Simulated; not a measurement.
# IrCd2K3O6, a composed functional: a self-consistent calculation at fixed positions

Program: an electronic-structure code (development build), plane waves with its own PAW datasets. The cell is a known structure type with other elements put in, at an estimated volume. It was generated, and needn't be a real material.

## Input

Lengths are in Å, energies in eV and positions fractional. Keys for the starting density, mixing and convergence are left out.

```yaml
crystal:
  lattice:
    - [3.038935, 5.24985, 0.0]
    - [3.038935, -5.24985, 0.0]
    - [2.083294, 0.0, -5.739374]
  atoms:
    - { symbol: Ir, position: [0.0, 0.0, 0.0] }
    - { symbol: Cd, position: [0.66744, 0.33256, 0.0] }
    - { symbol: Cd, position: [0.33256, 0.66744, 0.0] }
    - { symbol: K, position: [0.5, 0.5, 0.5] }
    - { symbol: K, position: [0.8322, 0.1678, 0.5] }
    - { symbol: K, position: [0.1678, 0.8322, 0.5] }
    - { symbol: O, position: [0.6362, 0.9292, 0.2153] }
    - { symbol: O, position: [0.0708, 0.3638, 0.7847] }
    - { symbol: O, position: [0.3638, 0.0708, 0.7847] }
    - { symbol: O, position: [0.9292, 0.6362, 0.2153] }
    - { symbol: O, position: [0.7788, 0.7788, 0.7946] }
    - { symbol: O, position: [0.2212, 0.2212, 0.2054] }
kpoints:
  mp_grid: { grid: [4, 4, 3], shift: [0.5, 0.5, 0.0] }
magnetization:
  spin_polarized: false
scf:
  occupations: { method: methfessel_paxton, width: 0.1568 }
  lower_state_search: "off"
hamiltonian:
  pseudopotentials: { kind: paw }
  xc: { exchange: { b88: 0.47, pbe: 0.53 }, correlation: lda }
basis:
  ecutwfc: 420
```

## Result

- Free energy: -36814.0969 eV per cell, -3067.8414 eV per atom (its zero depends on the PAW datasets)
- Energy extrapolated to zero smearing: -36814.0883 eV per cell
- Valence electrons: 120
- k-points at the start of the run: 16
- Spin: not polarised

Electrons near each atom are the smooth valence density's integral over a sphere (radii in Å: Ir 1.40, Cd 1.40, K 1.40, O 0.95). The spheres may overlap, only waves up to 11 Å⁻¹ are summed, and the values aren't ionic charges.

| Atom | Electrons |
|---|---|
| Ir 1 | 15.68 |
| Cd 2 | 18.54 |
| Cd 3 | 18.54 |
| K 4 | 7.98 |
| K 5 | 7.97 |
| K 6 | 7.97 |
| O 7 | 5.57 |
| O 8 | 5.57 |
| O 9 | 5.57 |
| O 10 | 5.57 |
| O 11 | 5.57 |
| O 12 | 5.57 |

Long-wave Fourier components of the smooth valence density, as its integral over the cell times exp(-iG·r), in electrons:

| h k l | d, Å | Re | Im |
|---|---|---|---|
| 0 0 1 | 5.739 | 35.3 | 0.00 |
| 1 -1 0 | 5.250 | 1.40 | 0.00 |
| 0 1 0 | 5.018 | 1.41 | 0.00 |
| 1 0 0 | 5.018 | 1.41 | 0.00 |
| 0 1 1 | 4.506 | 0.17 | 0.00 |
| 1 0 1 | 4.506 | 0.17 | 0.00 |
| 1 -1 1 | 3.874 | -2.07 | 0.00 |
| 1 -1 -1 | 3.874 | -2.07 | 0.00 |
| 0 1 -1 | 3.317 | -4.63 | 0.00 |
| 1 0 -1 | 3.317 | -4.63 | 0.00 |
| 1 1 1 | 2.998 | 19.4 | 0.00 |
| 1 -2 0 | 2.984 | 19.5 | 0.00 |
| 2 -1 0 | 2.984 | 19.5 | 0.00 |
| 0 1 2 | 2.893 | -7.29 | 0.00 |

This state isn't known to be the ground state.
